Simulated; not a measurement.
# F4Mn2, r2SCAN: a self-consistent calculation at fixed positions

Program: an electronic-structure code (development build), plane waves with its own PAW datasets. The cell is strained, with displaced atoms. It was generated, and needn't be a real material.

## Input

Lengths are in Å, energies in eV and positions fractional. Keys for the starting density, mixing and convergence are left out.

```yaml
crystal:
  lattice:
    - [4.786343, 0.022281, 0.038924]
    - [0.022281, 4.755801, 0.015877]
    - [0.026514, 0.010815, 3.314107]
  atoms:
    - { symbol: F, position: [0.313297, 0.30186, 0.993314] }
    - { symbol: F, position: [0.190481, 0.801979, 0.498976] }
    - { symbol: F, position: [0.691092, 0.700032, 0.003674] }
    - { symbol: F, position: [0.802068, 0.188756, 0.489475] }
    - { symbol: Mn, position: [0.989804, 0.003401, 0.986009] }
    - { symbol: Mn, position: [0.499139, 0.49228, 0.499427] }
kpoints:
  mp_grid: { grid: [4, 4, 5], shift: [0.5, 0.0, 0.0] }
magnetization:
  spin_polarized: false
scf:
  occupations: { method: fermi_dirac, width: 0.026 }
  lower_state_search: "off"
hamiltonian:
  pseudopotentials: { kind: paw }
  xc: r2scan
basis:
  ecutwfc: 500
```

## Result

- Free energy: -11045.1796 eV per cell, -1840.8633 eV per atom (its zero depends on the PAW datasets)
- Energy extrapolated to zero smearing: -11045.1651 eV per cell
- Valence electrons: 58
- k-points at the start of the run: 40
- Spin: not polarised

Electrons near each atom are the smooth valence density's integral over a sphere (radii in Å: F 0.96, Mn 1.40). The spheres may overlap, only waves up to 11 Å⁻¹ are summed, and the values aren't ionic charges.

| Atom | Electrons |
|---|---|
| F 1 | 6.72 |
| F 2 | 6.72 |
| F 3 | 6.72 |
| F 4 | 6.73 |
| Mn 5 | 14.29 |
| Mn 6 | 14.29 |

Long-wave Fourier components of the smooth valence density, as its integral over the cell times exp(-iG·r), in electrons:

| h k l | d, Å | Re | Im |
|---|---|---|---|
| 1 0 0 | 4.786 | -0.43 | 0.89 |
| 0 1 0 | 4.756 | 0.44 | -0.70 |
| 1 1 0 | 3.389 | 24.7 | 1.85 |
| 1 -1 0 | 3.358 | 24.5 | 0.41 |
| 0 0 1 | 3.314 | -0.03 | 0.61 |
| 1 0 1 | 2.745 | 12.6 | 1.40 |
| 0 1 1 | 2.727 | 12.6 | 0.89 |
| 0 1 -1 | 2.711 | 12.5 | -0.55 |
| 1 0 -1 | 2.704 | 11.4 | -0.06 |
| 2 0 0 | 2.393 | 3.80 | 1.10 |
| 1 1 1 | 2.389 | -16.7 | -0.09 |
| 0 2 0 | 2.378 | 3.10 | 0.16 |
| 1 -1 1 | 2.366 | 16.4 | 2.12 |
| 1 -1 -1 | 2.351 | 16.1 | -0.05 |

This state isn't known to be the ground state.
